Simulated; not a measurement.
# C3NH9, PBE: a self-consistent calculation at fixed positions

Program: an electronic-structure code (development build), plane waves with its own PAW datasets. The system is an isolated atom, molecule or cluster in a periodic box.

## Input

Lengths are in Å, energies in eV and positions fractional. Keys for the starting density, mixing and convergence are left out.

```yaml
crystal:
  lattice:
    - [13.738212, 0.0, 0.0]
    - [0.0, 12.915098, 0.0]
    - [0.0, 0.0, 13.304365]
  atoms:
    - { symbol: C, position: [0.40471071, 0.468116951, 0.429292944] }
    - { symbol: C, position: [0.46209551, 0.439250352, 0.517859102] }
    - { symbol: C, position: [0.516008983, 0.529579199, 0.561231178] }
    - { symbol: "N", position: [0.595340936, 0.563571364, 0.48988907] }
    - { symbol: H, position: [0.451797037, 0.466453085, 0.36720134] }
    - { symbol: H, position: [0.355605276, 0.414288695, 0.415386911] }
    - { symbol: H, position: [0.367617904, 0.540424052, 0.439010391] }
    - { symbol: H, position: [0.414641137, 0.412424914, 0.578204745] }
    - { symbol: H, position: [0.511300969, 0.378268978, 0.500492212] }
    - { symbol: H, position: [0.54825829, 0.513466897, 0.63279866] }
    - { symbol: H, position: [0.466256401, 0.592673776, 0.573416127] }
    - { symbol: H, position: [0.644394724, 0.496842717, 0.484729766] }
    - { symbol: H, position: [0.638193688, 0.621731022, 0.526725007] }
kpoints:
  mp_grid: { grid: [1, 1, 1], shift: [0.0, 0.0, 0.0] }
magnetization:
  spin_polarized: false
scf:
  occupations: { method: fermi_dirac }
  lower_state_search: "off"
hamiltonian:
  pseudopotentials: { kind: paw }
  xc: pbe
basis:
  ecutwfc: 420
```

## Result

- Free energy: -1281.2216 eV per cell, -98.5555 eV per atom (its zero depends on the PAW datasets)
- Energy extrapolated to zero smearing: -1281.2216 eV per cell
- Valence electrons: 26
- k-points at the start of the run: 1
- Spin: not polarised

Electrons near each atom are the smooth valence density's integral over a sphere (radii in Å: C 1.06, N 1.02, H 0.66). The spheres may overlap, only waves up to 11 Å⁻¹ are summed, and the values aren't ionic charges.

| Atom | Electrons |
|---|---|
| C 1 | 4.91 |
| C 2 | 4.82 |
| C 3 | 4.74 |
| N 4 | 5.27 |
| H 5 | 0.93 |
| H 6 | 1.03 |
| H 7 | 0.90 |
| H 8 | 0.89 |
| H 9 | 0.92 |
| H 10 | 0.92 |
| H 11 | 0.91 |
| H 12 | 0.84 |
| H 13 | 0.88 |

Long-wave Fourier components of the smooth valence density, as its integral over the cell times exp(-iG·r), in electrons:

| h k l | d, Å | Re | Im |
|---|---|---|---|
| 1 0 0 | 13.738 | -22.1 | -0.60 |
| 0 0 1 | 13.304 | -23.6 | -0.09 |
| 0 1 0 | 12.915 | -23.5 | 0.08 |
| 1 0 1 | 9.557 | 18.5 | -0.27 |
| 1 0 -1 | 9.557 | 21.6 | 0.63 |
| 1 1 0 | 9.410 | 17.2 | 0.77 |
| 1 -1 0 | 9.410 | 22.8 | 0.54 |
| 0 1 1 | 9.267 | 20.6 | -0.03 |
| 0 1 -1 | 9.267 | 21.9 | -0.34 |
| 1 1 1 | 7.683 | -13.4 | 0.25 |
| 1 1 -1 | 7.683 | -17.5 | -0.91 |
| 1 -1 1 | 7.683 | -19.7 | -0.10 |
| 1 -1 -1 | 7.683 | -21.5 | -0.37 |
| 2 0 0 | 6.869 | 12.9 | 1.06 |

This state isn't known to be the ground state.
